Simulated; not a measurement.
# SeCs2Cl6, r2SCAN: a self-consistent calculation at fixed positions

Program: an electronic-structure code (development build), plane waves with its own PAW datasets. The cell is strained, with displaced atoms. It was generated, and needn't be a real material.

## Input

Lengths are in Å, energies in eV and positions fractional. Keys for the starting density, mixing and convergence are left out.

```yaml
crystal:
  lattice:
    - [-0.010013, 5.08786, 5.11478]
    - [5.039483, 0.109397, 4.99537]
    - [5.157544, 5.086511, -0.008664]
  atoms:
    - { symbol: Se, position: [0.977064, 0.02979, 0.98806] }
    - { symbol: Cs, position: [0.239851, 0.231003, 0.247493] }
    - { symbol: Cs, position: [0.759944, 0.749624, 0.737198] }
    - { symbol: Cl, position: [0.807893, 0.231369, 0.207128] }
    - { symbol: Cl, position: [0.254845, 0.710607, 0.235851] }
    - { symbol: Cl, position: [0.23542, 0.741081, 0.796121] }
    - { symbol: Cl, position: [0.776178, 0.232307, 0.785314] }
    - { symbol: Cl, position: [0.241257, 0.24692, 0.761535] }
    - { symbol: Cl, position: [0.761772, 0.769872, 0.220201] }
kpoints:
  mp_grid: { grid: [3, 3, 3], shift: [0.5, 0.0, 0.5] }
magnetization:
  spin_polarized: false
scf:
  occupations: { method: fermi_dirac }
  lower_state_search: "off"
hamiltonian:
  pseudopotentials: { kind: paw }
  xc: r2scan
basis:
  ecutwfc: 500
```

## Result

- Free energy: -23361.9493 eV per cell, -2595.7721 eV per atom (its zero depends on the PAW datasets)
- Energy extrapolated to zero smearing: -23361.9493 eV per cell
- Valence electrons: 76
- k-points at the start of the run: 14
- Spin: not polarised

Electrons near each atom are the smooth valence density's integral over a sphere (radii in Å: Se 1.40, Cs 1.40, Cl 1.28). The spheres may overlap, only waves up to 11 Å⁻¹ are summed, and the values aren't ionic charges.

| Atom | Electrons |
|---|---|
| Se 1 | 15.29 |
| Cs 2 | 6.70 |
| Cs 3 | 6.69 |
| Cl 4 | 6.31 |
| Cl 5 | 6.20 |
| Cl 6 | 6.22 |
| Cl 7 | 6.40 |
| Cl 8 | 6.19 |
| Cl 9 | 6.20 |

Long-wave Fourier components of the smooth valence density, as the integral over the cell of the density times exp(-iG·r), in electrons:

| h k l | d, Å | Re | Im |
|---|---|---|---|
| 1 0 0 | 5.898 | 18.8 | 1.11 |
| 0 0 1 | 5.895 | 20.1 | 0.82 |
| 1 1 1 | 5.883 | 17.2 | 0.17 |
| 0 1 0 | 5.715 | 14.7 | -2.28 |
| 0 1 1 | 5.101 | 12.9 | -2.28 |
| 1 1 0 | 5.057 | 12.5 | -0.21 |
| 1 0 1 | 5.031 | 12.7 | 3.04 |
| 1 0 -1 | 3.638 | 12.5 | 1.67 |
| 1 1 2 | 3.622 | 12.4 | 3.94 |
| 2 1 1 | 3.607 | 11.2 | 2.09 |
| 1 2 1 | 3.546 | 9.98 | 1.38 |
| 1 -1 0 | 3.544 | 11.1 | 7.87 |
| 0 1 -1 | 3.527 | 10.7 | -3.29 |
| 0 1 2 | 3.104 | 10.8 | -0.53 |

This state isn't known to be the ground state.
